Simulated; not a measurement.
# Ca4Au4Pb2I4Te4In4, a composed functional: a self-consistent calculation at fixed positions

Program: an electronic-structure code (development build), plane waves with its own PAW datasets. The cell is a stack of two films. It was generated, and needn't be a real material.

## Input

Lengths are in Å, energies in eV and positions fractional. Keys for the starting density, mixing and convergence are left out.

```yaml
crystal:
  lattice:
    - [8.561712, -0.001153, 0.002682]
    - [-0.001071, 7.978318, -0.018193]
    - [0.003494, -0.025518, 11.168847]
  atoms:
    - { symbol: Ca, position: [0.891185, 0.709573, 0.151122] }
    - { symbol: Ca, position: [0.505796, 0.868133, 0.309114] }
    - { symbol: Ca, position: [0.17477, 0.364157, 0.037797] }
    - { symbol: Ca, position: [0.785337, 0.222369, 0.195295] }
    - { symbol: Au, position: [0.445996, 0.160616, 0.129515] }
    - { symbol: Au, position: [0.037063, 0.414284, 0.293398] }
    - { symbol: Au, position: [0.641031, 0.921658, 0.037088] }
    - { symbol: Au, position: [0.250585, 0.659061, 0.207262] }
    - { symbol: Pb, position: [0.537465, 0.546851, 0.090112] }
    - { symbol: Pb, position: [0.131645, 0.038864, 0.243703] }
    - { symbol: I, position: [0.391783, 0.303416, 0.892045] }
    - { symbol: I, position: [0.049347, 0.8066, 0.453647] }
    - { symbol: I, position: [0.820721, 0.52427, 0.769649] }
    - { symbol: I, position: [0.650065, 0.032364, 0.582581] }
    - { symbol: Te, position: [0.153182, 0.271866, 0.557036] }
    - { symbol: Te, position: [0.321286, 0.771946, 0.786048] }
    - { symbol: Te, position: [0.566409, 0.553405, 0.478116] }
    - { symbol: Te, position: [0.890999, 0.057362, 0.881793] }
    - { symbol: In, position: [0.187544, 0.119312, 0.76435] }
    - { symbol: In, position: [0.253961, 0.596978, 0.569806] }
    - { symbol: In, position: [0.002736, 0.705186, 0.889273] }
    - { symbol: In, position: [0.436868, 0.23486, 0.446434] }
kpoints:
  mp_grid: { grid: [2, 3, 2], shift: [0.5, 0.5, 0.5] }
magnetization:
  spin_polarized: false
scf:
  occupations: { method: fermi_dirac }
  lower_state_search: "off"
hamiltonian:
  pseudopotentials: { kind: paw }
  xc: { exchange: r2scan, correlation: pbe }
basis:
  ecutwfc: 500
```

## Result

- Free energy: -164311.6027 eV per cell, -7468.7092 eV per atom (its zero depends on the PAW datasets)
- Energy extrapolated to zero smearing: -164311.4690 eV per cell
- Valence electrons: 328
- k-points at the start of the run: 6
- Spin: not polarised

Electrons near each atom are the smooth valence density's integral over a sphere (radii in Å: Ca 1.40, Au 1.40, Pb 1.40, I 1.40, Te 1.40, In 1.40). The spheres may overlap, only waves up to 11 Å⁻¹ are summed, and the values aren't ionic charges.

| Atom | Electrons |
|---|---|
| Ca 1 | 8.37 |
| Ca 2 | 8.35 |
| Ca 3 | 8.58 |
| Ca 4 | 8.34 |
| Au 5 | 17.86 |
| Au 6 | 17.83 |
| Au 7 | 17.80 |
| Au 8 | 17.83 |
| Pb 9 | 11.96 |
| Pb 10 | 11.96 |
| I 11 | 15.28 |
| I 12 | 15.12 |
| I 13 | 15.18 |
| I 14 | 15.08 |
| Te 15 | 14.24 |
| Te 16 | 14.07 |
| Te 17 | 14.12 |
| Te 18 | 14.06 |
| In 19 | 11.45 |
| In 20 | 11.39 |
| In 21 | 11.52 |
| In 22 | 11.42 |

Long-wave Fourier components of the smooth valence density, as its integral over the cell times exp(-iG·r), in electrons:

| h k l | d, Å | Re | Im |
|---|---|---|---|
| 0 0 1 | 11.169 | 14.3 | -20.9 |
| 1 0 0 | 8.562 | -5.15 | -39.2 |
| 0 1 0 | 7.978 | -3.28 | -3.28 |
| 1 0 1 | 6.797 | -15.8 | 24.1 |
| 1 0 -1 | 6.793 | 0.81 | 8.27 |
| 0 1 -1 | 6.506 | 11.8 | -6.30 |
| 0 1 1 | 6.478 | 12.7 | 5.05 |
| 1 -1 0 | 5.838 | 1.42 | 5.83 |
| 1 1 0 | 5.836 | -20.1 | 31.6 |
| 0 0 2 | 5.584 | -1.33 | -7.94 |
| 1 -1 1 | 5.182 | 13.8 | 15.5 |
| 1 1 -1 | 5.179 | -18.0 | 6.51 |
| 1 1 1 | 5.166 | -5.38 | 16.5 |
| 1 -1 -1 | 5.166 | -2.35 | -17.1 |

This state isn't known to be the ground state.
